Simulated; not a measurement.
# Li2K2Se2, PBE: a self-consistent calculation at fixed positions

Program: an electronic-structure code (development build), plane waves with its own PAW datasets. The cell is strained, with displaced atoms. It was generated, and needn't be a real material.

## Input

Lengths are in Å, energies in eV and positions fractional. Keys for the starting density, mixing and convergence are left out.

```yaml
crystal:
  lattice:
    - [4.509411, 0.041735, -0.0088]
    - [0.041735, 4.407265, -0.059841]
    - [-0.014107, -0.095928, 7.227777]
  atoms:
    - { symbol: Li, position: [0.772221, 0.245783, 0.003505] }
    - { symbol: Li, position: [0.227428, 0.746078, 0.009355] }
    - { symbol: K, position: [0.227981, 0.226788, 0.625823] }
    - { symbol: K, position: [0.733291, 0.741883, 0.34662] }
    - { symbol: Se, position: [0.260064, 0.21193, 0.196107] }
    - { symbol: Se, position: [0.771176, 0.735883, 0.808262] }
kpoints:
  mp_grid: { grid: [4, 4, 3], shift: [0.0, 0.5, 0.0] }
magnetization:
  spin_polarized: false
scf:
  occupations: { method: fermi_dirac }
  lower_state_search: "off"
hamiltonian:
  pseudopotentials: { kind: paw }
  xc: pbe
basis:
  ecutwfc: 420
```

## Result

- Free energy: -14430.2173 eV per cell, -2405.0362 eV per atom (its zero depends on the PAW datasets)
- Energy extrapolated to zero smearing: -14430.2173 eV per cell
- Valence electrons: 56
- k-points at the start of the run: 24
- Spin: not polarised

Electrons near each atom are the smooth valence density's integral over a sphere (radii in Å: Li 1.40, K 1.40, Se 1.40). The spheres may overlap, only waves up to 11 Å⁻¹ are summed, and the values aren't ionic charges.

| Atom | Electrons |
|---|---|
| Li 1 | 2.75 |
| Li 2 | 2.80 |
| K 3 | 7.86 |
| K 4 | 7.86 |
| Se 5 | 15.11 |
| Se 6 | 15.07 |

Long-wave Fourier components of the smooth valence density, as the integral over the cell of the density times exp(-iG·r), in electrons:

| h k l | d, Å | Re | Im |
|---|---|---|---|
| 0 0 1 | 7.226 | 5.67 | -1.20 |
| 1 0 0 | 4.509 | 1.81 | -0.08 |
| 0 1 0 | 4.405 | 2.62 | 0.38 |
| 1 0 -1 | 3.831 | 15.1 | -2.33 |
| 1 0 1 | 3.819 | -13.7 | 4.50 |
| 0 1 -1 | 3.807 | 14.1 | 4.18 |
| 0 1 1 | 3.717 | -13.7 | -1.78 |
| 0 0 2 | 3.613 | -16.8 | -0.17 |
| 1 1 0 | 3.181 | -29.2 | -3.71 |
| 1 -1 0 | 3.122 | 28.4 | -5.51 |
| 1 1 -1 | 2.935 | 4.32 | 0.60 |
| 1 1 1 | 2.888 | 0.55 | 1.50 |
| 1 -1 1 | 2.883 | -3.32 | -2.21 |
| 1 -1 -1 | 2.849 | -2.18 | -1.61 |

This state isn't known to be the ground state.
